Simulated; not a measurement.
# Sb2Ba3Cl2O5, r2SCAN: a self-consistent calculation at fixed positions

Program: an electronic-structure code (development build), plane waves with its own PAW datasets. The cell is a known structure type with other elements put in, then strained and with its atoms displaced. It was generated, and needn't be a real material.

## Input

Lengths are in Å, energies in eV and positions fractional. Keys for the starting density, mixing and convergence are left out.

```yaml
crystal:
  lattice:
    - [-0.012839, 4.454591, -0.027165]
    - [4.461095, -0.012839, -0.00609]
    - [2.241885, 2.300084, -13.207692]
  atoms:
    - { symbol: Sb, position: [0.610329, 0.558845, 0.837573] }
    - { symbol: Sb, position: [0.410383, 0.414994, 0.16032] }
    - { symbol: Ba, position: [0.993579, 0.014732, 0.996467] }
    - { symbol: Ba, position: [0.181114, 0.188938, 0.664261] }
    - { symbol: Ba, position: [0.821165, 0.862647, 0.328987] }
    - { symbol: Cl, position: [0.702005, 0.685814, 0.584768] }
    - { symbol: Cl, position: [0.291913, 0.291049, 0.413154] }
    - { symbol: O, position: [0.492002, 0.502411, 0.007864] }
    - { symbol: O, position: [0.600403, 0.097734, 0.82278] }
    - { symbol: O, position: [0.08414, 0.604726, 0.820938] }
    - { symbol: O, position: [0.392666, 0.914615, 0.176821] }
    - { symbol: O, position: [0.928478, 0.385549, 0.174339] }
kpoints:
  mp_grid: { grid: [4, 4, 2], shift: [0.0, 0.5, 0.0] }
magnetization:
  spin_polarized: false
scf:
  occupations: { method: fermi_dirac }
  lower_state_search: "off"
hamiltonian:
  pseudopotentials: { kind: paw }
  xc: r2scan
basis:
  ecutwfc: 500
```

## Result

- Free energy: -35914.7770 eV per cell, -2992.8981 eV per atom (its zero depends on the PAW datasets)
- Energy extrapolated to zero smearing: -35914.7605 eV per cell
- Valence electrons: 104
- k-points at the start of the run: 16
- Spin: not polarised

Electrons near each atom are the smooth valence density's integral over a sphere (radii in Å: Sb 1.40, Ba 1.40, Cl 1.28, O 0.95). The spheres may overlap, only waves up to 11 Å⁻¹ are summed, and the values aren't ionic charges.

| Atom | Electrons |
|---|---|
| Sb 1 | 13.09 |
| Sb 2 | 13.17 |
| Ba 3 | 7.27 |
| Ba 4 | 7.29 |
| Ba 5 | 7.29 |
| Cl 6 | 6.24 |
| Cl 7 | 6.24 |
| O 8 | 5.68 |
| O 9 | 5.63 |
| O 10 | 5.63 |
| O 11 | 5.62 |
| O 12 | 5.63 |

Long-wave Fourier components of the smooth valence density, as its integral over the cell times exp(-iG·r), in electrons:

| h k l | d, Å | Re | Im |
|---|---|---|---|
| 0 0 1 | 13.190 | 20.3 | -0.20 |
| 0 0 2 | 6.595 | -14.3 | -0.85 |
| 1 0 1 | 4.401 | -17.4 | 1.14 |
| 0 1 1 | 4.401 | -15.8 | -3.45 |
| 0 0 3 | 4.397 | -20.9 | -0.61 |
| 0 1 0 | 4.397 | -16.6 | -3.87 |
| 1 0 0 | 4.383 | -14.9 | 0.46 |
| 1 0 2 | 3.993 | -8.54 | 0.73 |
| 0 1 2 | 3.983 | -4.78 | 2.16 |
| 0 1 -1 | 3.974 | -3.78 | 1.54 |
| 1 0 -1 | 3.954 | 0.04 | -0.10 |
| 1 0 3 | 3.424 | 8.58 | 0.30 |
| 0 1 3 | 3.411 | 11.5 | 2.11 |
| 0 1 -2 | 3.402 | 10.5 | -0.87 |

This state isn't known to be the ground state.
